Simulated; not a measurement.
# Er2Sb2O8, a composed functional: a self-consistent calculation at fixed positions

Program: an electronic-structure code (development build), plane waves with its own PAW datasets. The cell is a known structure type with other elements put in, at an estimated volume. It was generated, and needn't be a real material.

## Input

Lengths are in Å, energies in eV and positions fractional. Keys for the starting density, mixing and convergence are left out.

```yaml
crystal:
  lattice:
    - [-3.6046, 3.6046, 3.155262]
    - [3.6046, -3.6046, 3.155262]
    - [3.6046, 3.6046, -3.155262]
  atoms:
    - { symbol: Er, position: [0.875, 0.125, 0.75] }
    - { symbol: Er, position: [0.125, 0.875, 0.25] }
    - { symbol: Sb, position: [0.625, 0.375, 0.25] }
    - { symbol: Sb, position: [0.375, 0.625, 0.75] }
    - { symbol: O, position: [0.2903, 0.216, 0.0743] }
    - { symbol: O, position: [0.216, 0.6417, 0.9257] }
    - { symbol: O, position: [0.6417, 0.216, 0.4257] }
    - { symbol: O, position: [0.216, 0.2903, 0.5743] }
    - { symbol: O, position: [0.7097, 0.784, 0.9257] }
    - { symbol: O, position: [0.784, 0.7097, 0.4257] }
    - { symbol: O, position: [0.3583, 0.784, 0.5743] }
    - { symbol: O, position: [0.784, 0.3583, 0.0743] }
kpoints:
  mp_grid: { grid: [4, 4, 4], shift: [0.5, 0.5, 0.5] }
magnetization:
  spin_polarized: false
scf:
  occupations: { method: gaussian, width: 0.0105 }
  lower_state_search: "off"
hamiltonian:
  pseudopotentials: { kind: paw }
  xc: { exchange: { rpbe: 0.39, slater: 0.61 }, correlation: lda }
basis:
  ecutwfc: 420
```

## Result

- Free energy: -41306.8814 eV per cell, -3442.2401 eV per atom (its zero depends on the PAW datasets)
- Energy extrapolated to zero smearing: -41306.8771 eV per cell
- Valence electrons: 122
- k-points at the start of the run: 11
- Spin: not polarised

Electrons near each atom are the smooth valence density's integral over a sphere (radii in Å: Er 1.40, Sb 1.40, O 0.95). The spheres may overlap, only waves up to 11 Å⁻¹ are summed, and the values aren't ionic charges.

| Atom | Electrons |
|---|---|
| Er 1 | 19.81 |
| Er 2 | 19.81 |
| Sb 3 | 17.52 |
| Sb 4 | 17.52 |
| O 5 | 6.01 |
| O 6 | 6.01 |
| O 7 | 6.01 |
| O 8 | 6.01 |
| O 9 | 6.01 |
| O 10 | 6.01 |
| O 11 | 6.01 |
| O 12 | 6.01 |

Long-wave Fourier components of the smooth valence density, as its integral over the cell times exp(-iG·r), in electrons:

| h k l | d, Å | Re | Im |
|---|---|---|---|
| 0 1 0 | 4.748 | 4.20 | 0.00 |
| 0 1 -1 | 4.748 | -4.20 | 0.00 |
| 1 0 0 | 4.748 | 4.20 | 0.00 |
| 1 0 -1 | 4.748 | 4.20 | 0.00 |
| 1 -1 -1 | 3.605 | 59.9 | 0.00 |
| 1 -1 1 | 3.605 | -59.9 | 0.00 |
| 0 1 1 | 2.871 | -2.21 | 0.00 |
| 0 1 -2 | 2.871 | 2.21 | 0.00 |
| 1 0 1 | 2.871 | 2.21 | 0.00 |
| 1 0 -2 | 2.871 | 2.21 | 0.00 |
| 1 -2 0 | 2.871 | 2.21 | 0.00 |
| 1 -2 1 | 2.871 | 2.21 | 0.00 |
| 2 -1 0 | 2.871 | 2.21 | 0.00 |
| 2 -1 -1 | 2.871 | -2.21 | 0.00 |

This state isn't known to be the ground state.
